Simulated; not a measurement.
# BiNaF6, r2SCAN: a self-consistent calculation at fixed positions

Program: an electronic-structure code (development build), plane waves with its own PAW datasets. The cell is a slab in vacuum. It was generated, and needn't be a real material.

## Input

Lengths are in Å, energies in eV and positions fractional. Keys for the starting density, mixing and convergence are left out.

```yaml
crystal:
  lattice:
    - [6.003958, 0.0, 0.0]
    - [-0.218881, 5.443487, 0.0]
    - [0.0, 0.0, 20.5235161]
  atoms:
    - { symbol: Bi, position: [0.718016, 0.650306, 0.53556846] }
    - { symbol: Na, position: [0.224481, 0.133778, 0.53534432] }
    - { symbol: F, position: [0.903941, 0.977506, 0.58584095] }
    - { symbol: F, position: [0.177327, 0.997046, 0.41415905] }
    - { symbol: F, position: [0.973613, 0.548393, 0.50850064] }
    - { symbol: F, position: [0.565425, 0.359291, 0.49944237] }
    - { symbol: F, position: [0.6093, 0.823526, 0.44854148] }
    - { symbol: F, position: [0.377739, 0.814655, 0.56376035] }
kpoints:
  mp_grid: { grid: [3, 4, 1], shift: [0.0, 0.5, 0.0] }
magnetization:
  spin_polarized: false
scf:
  occupations: { method: fermi_dirac }
  lower_state_search: "off"
hamiltonian:
  pseudopotentials: { kind: paw }
  xc: r2scan
efield:
  axis: 3
  dipole_correction: true
basis:
  ecutwfc: 500
```

## Result

- Free energy: -18752.8374 eV per cell, -2344.1047 eV per atom (its zero depends on the PAW datasets)
- Energy extrapolated to zero smearing: -18752.6791 eV per cell
- Valence electrons: 66
- k-points at the start of the run: 6
- Spin: not polarised

Electrons near each atom are the smooth valence density's integral over a sphere (radii in Å: Bi 1.40, Na 1.40, F 0.96). The spheres may overlap, only waves up to 11 Å⁻¹ are summed, and the values aren't ionic charges.

| Atom | Electrons |
|---|---|
| Bi 1 | 13.34 |
| Na 2 | 8.28 |
| F 3 | 6.63 |
| F 4 | 6.40 |
| F 5 | 6.88 |
| F 6 | 6.73 |
| F 7 | 6.61 |
| F 8 | 6.63 |

Long-wave Fourier components of the smooth valence density, as its integral over the cell times exp(-iG·r), in electrons:

| h k l | d, Å | Re | Im |
|---|---|---|---|
| 0 0 1 | 20.523 | -61.9 | 5.90 |
| 0 0 2 | 10.262 | 50.6 | -11.0 |
| 0 0 3 | 6.841 | -35.1 | 14.6 |
| 1 0 0 | 5.999 | -2.28 | 4.98 |
| 1 0 1 | 5.758 | 0.06 | -4.00 |
| 1 0 -1 | 5.758 | 5.51 | -6.45 |
| 0 1 0 | 5.444 | 6.93 | 13.5 |
| 0 1 1 | 5.262 | -6.60 | -12.8 |
| 0 1 -1 | 5.262 | -2.87 | -11.9 |
| 1 0 2 | 5.179 | 0.20 | 3.65 |
| 1 0 -2 | 5.179 | -8.24 | 8.02 |
| 0 0 4 | 5.131 | 19.1 | -16.4 |
| 0 1 2 | 4.809 | 2.09 | 9.94 |
| 0 1 -2 | 4.809 | -4.35 | 8.09 |

This state isn't known to be the ground state.
